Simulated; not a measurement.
# F6TiS, r2SCAN: a self-consistent calculation at fixed positions

Program: an electronic-structure code (development build), plane waves with its own PAW datasets. The cell is a known structure type with other elements put in, at an estimated volume. It was generated, and needn't be a real material.

## Input

Lengths are in Å, energies in eV and positions fractional. Keys for the starting density, mixing and convergence are left out.

```yaml
crystal:
  lattice:
    - [5.125643, 0.0, 0.0]
    - [-2.443859, 4.506652, 0.0]
    - [-0.124943, -2.977075, 4.785354]
  atoms:
    - { symbol: F, position: [0.5802, 0.4397, 0.7236] }
    - { symbol: F, position: [0.4198, 0.5603, 0.2764] }
    - { symbol: Ti, position: [0.5, 0.0, 0.5] }
    - { symbol: F, position: [0.2685, 0.8775, 0.7277] }
    - { symbol: F, position: [0.7315, 0.1225, 0.2723] }
    - { symbol: F, position: [0.8632, 0.1258, 0.7329] }
    - { symbol: F, position: [0.1368, 0.8742, 0.2671] }
    - { symbol: S, position: [0.0, 0.0, 0.0] }
kpoints:
  mp_grid: { grid: [4, 5, 4], shift: [0.5, 0.0, 0.0] }
magnetization:
  spin_polarized: false
scf:
  occupations: { method: fermi_dirac }
  lower_state_search: "off"
hamiltonian:
  pseudopotentials: { kind: paw }
  xc: r2scan
basis:
  ecutwfc: 500
```

## Result

- Free energy: -8268.9614 eV per cell, -1033.6202 eV per atom (its zero depends on the PAW datasets)
- Energy extrapolated to zero smearing: -8268.8715 eV per cell
- Valence electrons: 60
- k-points at the start of the run: 40
- Spin: not polarised

Electrons near each atom are the smooth valence density's integral over a sphere (radii in Å: F 0.96, Ti 1.40, S 1.32). The spheres may overlap, only waves up to 11 Å⁻¹ are summed, and the values aren't ionic charges.

| Atom | Electrons |
|---|---|
| F 1 | 6.73 |
| F 2 | 6.73 |
| Ti 3 | 12.41 |
| F 4 | 6.70 |
| F 5 | 6.70 |
| F 6 | 6.70 |
| F 7 | 6.70 |
| S 8 | 4.67 |

Long-wave Fourier components of the smooth valence density, as its integral over the cell times exp(-iG·r), in electrons:

| h k l | d, Å | Re | Im |
|---|---|---|---|
| 0 0 1 | 4.785 | -10.5 | 0.00 |
| 0 1 -1 | 4.293 | -10.2 | 0.00 |
| 1 0 0 | 4.292 | -9.48 | 0.00 |
| 1 -1 0 | 4.224 | -7.79 | 0.00 |
| 0 1 0 | 3.827 | 17.2 | 0.00 |
| 1 0 -1 | 3.826 | 15.5 | 0.00 |
| 1 -1 1 | 3.736 | 16.2 | 0.00 |
| 0 1 -2 | 2.800 | 4.52 | 0.00 |
| 1 0 1 | 2.800 | 7.07 | 0.00 |
| 1 -1 -1 | 2.797 | 4.56 | 0.00 |
| 1 1 -1 | 2.622 | -3.94 | 0.00 |
| 1 -2 1 | 2.562 | -5.89 | 0.00 |
| 2 -1 0 | 2.562 | -7.15 | 0.00 |
| 0 1 1 | 2.428 | -1.08 | 0.00 |

This state isn't known to be the ground state.
